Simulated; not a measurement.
# PdI2Cl6, a composed functional: a self-consistent calculation at fixed positions

Program: an electronic-structure code (development build), plane waves with its own PAW datasets. The cell is a known structure type with other elements put in, then strained and with its atoms displaced. It was generated, and needn't be a real material.

## Input

Lengths are in Å, energies in eV and positions fractional. Keys for the starting density, mixing and convergence are left out.

```yaml
crystal:
  lattice:
    - [-0.028883, 5.061341, 5.126111]
    - [5.069051, 0.020926, 5.076303]
    - [5.114195, 5.056676, -0.024218]
  atoms:
    - { symbol: Pd, position: [0.990283, 0.992305, 0.013065] }
    - { symbol: I, position: [0.248827, 0.237991, 0.238739] }
    - { symbol: I, position: [0.741357, 0.739659, 0.77365] }
    - { symbol: Cl, position: [0.777455, 0.230227, 0.240082] }
    - { symbol: Cl, position: [0.255222, 0.74925, 0.234625] }
    - { symbol: Cl, position: [0.251444, 0.741722, 0.759775] }
    - { symbol: Cl, position: [0.773638, 0.230848, 0.761362] }
    - { symbol: Cl, position: [0.236913, 0.263926, 0.762915] }
    - { symbol: Cl, position: [0.778105, 0.773597, 0.234266] }
kpoints:
  mp_grid: { grid: [3, 3, 3], shift: [0.0, 0.0, 0.0] }
magnetization:
  spin_polarized: false
scf:
  occupations: { method: fermi_dirac, width: 0.0774 }
  lower_state_search: "off"
hamiltonian:
  pseudopotentials: { kind: paw }
  xc: { exchange: r2scan, correlation: pbesol }
basis:
  ecutwfc: 500
```

## Result

- Free energy: -28588.0074 eV per cell, -3176.4453 eV per atom (its zero depends on the PAW datasets)
- Energy extrapolated to zero smearing: -28587.8715 eV per cell
- Valence electrons: 94
- k-points at the start of the run: 14
- Spin: not polarised

Electrons near each atom are the smooth valence density's integral over a sphere (radii in Å: Pd 1.40, I 1.40, Cl 1.28). The spheres may overlap, only waves up to 11 Å⁻¹ are summed, and the values aren't ionic charges.

| Atom | Electrons |
|---|---|
| Pd 1 | 17.15 |
| I 2 | 14.76 |
| I 3 | 14.76 |
| Cl 4 | 6.09 |
| Cl 5 | 6.07 |
| Cl 6 | 6.03 |
| Cl 7 | 6.10 |
| Cl 8 | 6.03 |
| Cl 9 | 6.19 |

Long-wave Fourier components of the smooth valence density, as its integral over the cell times exp(-iG·r), in electrons:

| h k l | d, Å | Re | Im |
|---|---|---|---|
| 1 0 0 | 5.908 | 18.1 | 0.67 |
| 0 0 1 | 5.901 | 21.5 | -1.34 |
| 1 1 1 | 5.864 | 15.0 | 0.10 |
| 0 1 0 | 5.832 | 17.2 | 0.80 |
| 1 1 0 | 5.113 | -1.25 | 0.37 |
| 0 1 1 | 5.106 | -1.42 | -2.71 |
| 1 0 1 | 5.048 | -1.43 | -0.63 |
| 1 0 -1 | 3.639 | 27.2 | 3.89 |
| 2 1 1 | 3.602 | 27.3 | 5.13 |
| 1 1 2 | 3.596 | 26.7 | -1.39 |
| 1 2 1 | 3.587 | 27.1 | 5.96 |
| 1 -1 0 | 3.584 | 27.3 | 2.69 |
| 0 1 -1 | 3.583 | 26.9 | 5.57 |
| 2 1 0 | 3.095 | 11.7 | 2.31 |

This state isn't known to be the ground state.
